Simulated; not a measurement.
# N4Be4Ca2, a composed functional: a self-consistent calculation at fixed positions

Program: an electronic-structure code (development build), plane waves with its own PAW datasets. The cell is disordered. It was generated, and needn't be a real material.

## Input

Lengths are in Å, energies in eV and positions fractional. Keys for the starting density, mixing and convergence are left out.

```yaml
crystal:
  lattice:
    - [4.850512, -0.644716, 0.720231]
    - [0.085216, 4.767841, 0.836334]
    - [-0.244031, 1.192308, 4.940581]
  atoms:
    - { symbol: "N", position: [0.76918, 0.572254, 0.64802] }
    - { symbol: "N", position: [0.113805, 0.231843, 0.24339] }
    - { symbol: "N", position: [0.710485, 0.939153, 0.598977] }
    - { symbol: "N", position: [0.424331, 0.325777, 0.602699] }
    - { symbol: Be, position: [0.549115, 0.009101, 0.909787] }
    - { symbol: Be, position: [0.578091, 0.784124, 0.33681] }
    - { symbol: Be, position: [0.953671, 0.276113, 0.578174] }
    - { symbol: Be, position: [0.092883, 0.051117, 0.97329] }
    - { symbol: Ca, position: [0.657778, 0.366592, 0.159241] }
    - { symbol: Ca, position: [0.219347, 0.667557, 0.767365] }
kpoints:
  mp_grid: { grid: [4, 4, 4], shift: [0.5, 0.5, 0.0] }
magnetization:
  spin_polarized: false
scf:
  occupations: { method: gaussian, width: 0.2562 }
  lower_state_search: "off"
hamiltonian:
  pseudopotentials: { kind: paw }
  xc: { exchange: b88, correlation: lda }
basis:
  ecutwfc: 420
```

## Result

- Free energy: -5632.2165 eV per cell, -563.2216 eV per atom (its zero depends on the PAW datasets)
- Energy extrapolated to zero smearing: -5632.1696 eV per cell
- Valence electrons: 48
- k-points at the start of the run: 32
- Spin: not polarised

Electrons near each atom are the smooth valence density's integral over a sphere (radii in Å: N 1.02, Be 1.31, Ca 1.40). The spheres may overlap, only waves up to 11 Å⁻¹ are summed, and the values aren't ionic charges.

| Atom | Electrons |
|---|---|
| N 1 | 4.81 |
| N 2 | 4.72 |
| N 3 | 4.82 |
| N 4 | 4.68 |
| Be 5 | 2.39 |
| Be 6 | 2.28 |
| Be 7 | 2.30 |
| Be 8 | 1.95 |
| Ca 9 | 8.81 |
| Ca 10 | 8.75 |

Long-wave Fourier components of the smooth valence density, as the integral over the cell of the density times exp(-iG·r), in electrons:

| h k l | d, Å | Re | Im |
|---|---|---|---|
| 1 0 0 | 4.899 | -3.92 | 3.08 |
| 0 0 1 | 4.642 | -3.76 | 5.55 |
| 0 1 0 | 4.409 | -7.50 | -4.24 |
| 0 1 1 | 4.144 | -13.9 | -3.13 |
| 1 0 1 | 3.566 | 5.54 | -2.56 |
| 1 -1 0 | 3.495 | -0.17 | -1.90 |
| 1 0 -1 | 3.203 | -2.76 | -1.77 |
| 1 -1 -1 | 3.193 | -2.44 | 1.88 |
| 1 1 1 | 3.135 | -2.73 | -4.23 |
| 1 1 0 | 3.095 | 3.56 | 2.06 |
| 0 1 -1 | 2.697 | 9.46 | 0.12 |
| 0 1 2 | 2.517 | -0.05 | 3.22 |
| 1 -1 1 | 2.512 | -5.55 | -5.29 |
| 2 0 0 | 2.450 | -8.49 | -7.73 |

This state isn't known to be the ground state.
